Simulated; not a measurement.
# BaSm2NiO5, PBE: a self-consistent calculation at fixed positions

Program: an electronic-structure code (development build), plane waves with its own PAW datasets. The cell matches entry 2002377 of the Crystallography Open Database, at 1.021 times its volume per atom.

## Input

Lengths are in Å, energies in eV and positions fractional. Keys for the starting density, mixing and convergence are left out.

```yaml
crystal:
  lattice:
    - [0.0, 5.915285, 0.0]
    - [3.832299, 0.0, 0.0]
    - [1.916149, 2.957642, -5.819633]
  atoms:
    - { symbol: Ba, position: [0.0, 0.0, 0.0] }
    - { symbol: Sm, position: [0.7025, 0.2025, 0.595] }
    - { symbol: Sm, position: [0.2975, 0.7975, 0.405] }
    - { symbol: Ni, position: [0.5, 0.5, 0.0] }
    - { symbol: O, position: [0.115, 0.354, 0.292] }
    - { symbol: O, position: [0.593, 0.354, 0.292] }
    - { symbol: O, position: [0.885, 0.646, 0.708] }
    - { symbol: O, position: [0.407, 0.646, 0.708] }
    - { symbol: O, position: [0.5, 0.0, 0.0] }
kpoints:
  mp_grid: { grid: [4, 5, 3], shift: [0.5, 0.5, 0.0] }
magnetization:
  spin_polarized: false
scf:
  occupations: { method: fermi_dirac }
  lower_state_search: "off"
hamiltonian:
  pseudopotentials: { kind: paw }
  xc: pbe
basis:
  ecutwfc: 420
```

## Result

- Free energy: -31116.8976 eV per cell, -3457.4331 eV per atom (its zero depends on the PAW datasets)
- Energy extrapolated to zero smearing: -31116.1501 eV per cell
- Valence electrons: 90
- k-points at the start of the run: 30
- Spin: not polarised

Electrons near each atom are the smooth valence density's integral over a sphere (radii in Å: Ba 1.40, Sm 1.40, Ni 1.38, O 0.95). The spheres may overlap, only waves up to 11 Å⁻¹ are summed, and the values aren't ionic charges.

| Atom | Electrons |
|---|---|
| Ba 1 | 7.35 |
| Sm 2 | 13.78 |
| Sm 3 | 13.78 |
| Ni 4 | 17.90 |
| O 5 | 5.61 |
| O 6 | 5.61 |
| O 7 | 5.61 |
| O 8 | 5.61 |
| O 9 | 5.72 |

Long-wave Fourier components of the smooth valence density, as its integral over the cell times exp(-iG·r), in electrons:

| h k l | d, Å | Re | Im |
|---|---|---|---|
| 0 0 1 | 5.820 | 1.69 | 0.00 |
| 1 0 0 | 5.273 | -23.4 | 0.00 |
| 1 0 1 | 5.273 | -23.4 | 0.00 |
| 0 1 0 | 3.640 | -11.3 | 0.00 |
| 0 1 1 | 3.640 | -11.3 | 0.00 |
| 1 0 -1 | 3.244 | 0.99 | 0.00 |
| 1 0 2 | 3.244 | 0.99 | 0.00 |
| 1 -1 0 | 3.216 | -4.20 | 0.00 |
| 1 1 1 | 3.216 | -4.20 | 0.00 |
| 2 0 1 | 2.958 | 20.5 | 0.00 |
| 0 0 2 | 2.910 | 11.9 | 0.00 |
| 1 1 0 | 2.815 | 25.0 | 0.00 |
| 1 1 2 | 2.815 | 25.0 | 0.00 |
| 1 -1 1 | 2.815 | 25.0 | 0.00 |

This state isn't known to be the ground state.
